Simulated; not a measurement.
# LuPt, PBE: a self-consistent calculation at fixed positions

Program: an electronic-structure code (development build), plane waves with its own PAW datasets. The cell is a known structure type with other elements put in, at an estimated volume. It was generated, and needn't be a real material.

## Input

Lengths are in Å, energies in eV and positions fractional. Keys for the starting density, mixing and convergence are left out.

```yaml
crystal:
  lattice:
    - [3.534894, 0.0, 0.0]
    - [0.0, 3.534894, 0.0]
    - [0.0, 0.0, 3.534894]
  atoms:
    - { symbol: Lu, position: [0.0, 0.0, 0.0] }
    - { symbol: Pt, position: [0.5, 0.5, 0.5] }
kpoints:
  mp_grid: { grid: [5, 5, 5], shift: [0.5, 0.5, 0.5] }
magnetization:
  spin_polarized: false
scf:
  occupations: { method: fermi_dirac }
  lower_state_search: "off"
hamiltonian:
  pseudopotentials: { kind: paw }
  xc: pbe
basis:
  ecutwfc: 420
```

## Result

- Free energy: -27257.9154 eV per cell, -13628.9577 eV per atom (its zero depends on the PAW datasets)
- Energy extrapolated to zero smearing: -27257.9132 eV per cell
- Valence electrons: 43
- k-points at the start of the run: 10
- Spin: not polarised

Electrons near each atom are the smooth valence density's integral over a sphere (radii in Å: Lu 1.40, Pt 1.40). The spheres may overlap, only waves up to 11 Å⁻¹ are summed, and the values aren't ionic charges.

| Atom | Electrons |
|---|---|
| Lu 1 | 22.82 |
| Pt 2 | 16.92 |

Long-wave Fourier components of the smooth valence density, as the integral over the cell of the density times exp(-iG·r), in electrons:

| h k l | d, Å | Re | Im |
|---|---|---|---|
| 0 0 1 | 3.535 | 6.22 | 0.00 |
| 0 1 0 | 3.535 | 6.22 | 0.00 |
| 1 0 0 | 3.535 | 6.22 | 0.00 |
| 0 1 1 | 2.499 | 24.1 | 0.00 |
| 0 1 -1 | 2.499 | 24.1 | 0.00 |
| 1 0 1 | 2.499 | 24.1 | 0.00 |
| 1 0 -1 | 2.499 | 24.1 | 0.00 |
| 1 1 0 | 2.499 | 24.1 | 0.00 |
| 1 -1 0 | 2.499 | 24.1 | 0.00 |
| 1 1 1 | 2.041 | 6.35 | 0.00 |
| 1 1 -1 | 2.041 | 6.35 | 0.00 |
| 1 -1 1 | 2.041 | 6.35 | 0.00 |
| 1 -1 -1 | 2.041 | 6.35 | 0.00 |
| 0 0 2 | 1.767 | 15.9 | 0.00 |

This state isn't known to be the ground state.
